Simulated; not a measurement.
# Mn2Cl6Cs2, a composed functional: a self-consistent calculation at fixed positions

Program: an electronic-structure code (development build), plane waves with its own PAW datasets. The cell is a known structure type with other elements put in, at an estimated volume. It was generated, and needn't be a real material.

## Input

Lengths are in Å, energies in eV and positions fractional. Keys for the starting density, mixing and convergence are left out.

```yaml
crystal:
  lattice:
    - [3.710032, 6.425961, 0.0]
    - [-3.710032, 6.425961, 0.0]
    - [0.0, 0.0, 6.23246]
  atoms:
    - { symbol: Mn, position: [0.0, 0.0, 0.0] }
    - { symbol: Mn, position: [0.0, 0.0, 0.5] }
    - { symbol: Cl, position: [0.165, 0.165, 0.25] }
    - { symbol: Cl, position: [0.835, 0.33, 0.75] }
    - { symbol: Cl, position: [0.67, 0.165, 0.25] }
    - { symbol: Cl, position: [0.835, 0.835, 0.75] }
    - { symbol: Cl, position: [0.165, 0.67, 0.25] }
    - { symbol: Cl, position: [0.33, 0.835, 0.75] }
    - { symbol: Cs, position: [0.3333, 0.3334, 0.75] }
    - { symbol: Cs, position: [0.6666, 0.6667, 0.25] }
kpoints:
  mp_grid: { grid: [3, 3, 3], shift: [0.0, 0.0, 0.5] }
magnetization:
  spin_polarized: false
scf:
  occupations: { method: fermi_dirac, width: 0.0707 }
  lower_state_search: "off"
hamiltonian:
  pseudopotentials: { kind: paw }
  xc:
    exchange: { pbe: { weight: 1.0, kappa: 0.615, mu: 0.1449 } }
    correlation: pbe
basis:
  ecutwfc: 420
```

## Result

- Free energy: -25310.8859 eV per cell, -2531.0886 eV per atom (its zero depends on the PAW datasets)
- Energy extrapolated to zero smearing: -25310.7732 eV per cell
- Valence electrons: 90
- k-points at the start of the run: 8
- Spin: not polarised

Electrons near each atom are the smooth valence density's integral over a sphere (radii in Å: Mn 1.40, Cl 1.28, Cs 1.40). The spheres may overlap, only waves up to 11 Å⁻¹ are summed, and the values aren't ionic charges.

| Atom | Electrons |
|---|---|
| Mn 1 | 13.90 |
| Mn 2 | 13.90 |
| Cl 3 | 6.13 |
| Cl 4 | 6.13 |
| Cl 5 | 6.13 |
| Cl 6 | 6.13 |
| Cl 7 | 6.13 |
| Cl 8 | 6.13 |
| Cs 9 | 6.66 |
| Cs 10 | 6.66 |

Long-wave Fourier components of the smooth valence density, as the integral over the cell of the density times exp(-iG·r), in electrons:

| h k l | d, Å | Re | Im |
|---|---|---|---|
| 0 1 0 | 6.426 | 26.9 | 0.00 |
| 1 0 0 | 6.426 | 26.9 | 0.00 |
| 1 1 0 | 6.426 | 26.9 | 0.00 |
| 0 1 1 | 4.474 | 0.38 | 0.00 |
| 0 1 -1 | 4.474 | -0.38 | 0.00 |
| 1 0 1 | 4.474 | 0.38 | 0.00 |
| 1 0 -1 | 4.474 | -0.38 | 0.00 |
| 1 1 1 | 4.474 | -0.38 | 0.00 |
| 1 1 -1 | 4.474 | 0.38 | 0.00 |
| 1 -1 0 | 3.710 | 22.4 | 0.01 |
| 1 2 0 | 3.710 | 22.4 | 0.00 |
| 2 1 0 | 3.710 | 22.4 | 0.00 |
| 0 2 0 | 3.213 | 6.59 | 0.00 |
| 2 0 0 | 3.213 | 6.59 | 0.00 |

This state isn't known to be the ground state. Spin polarisation was switched off, and a magnetic state may lie much lower.
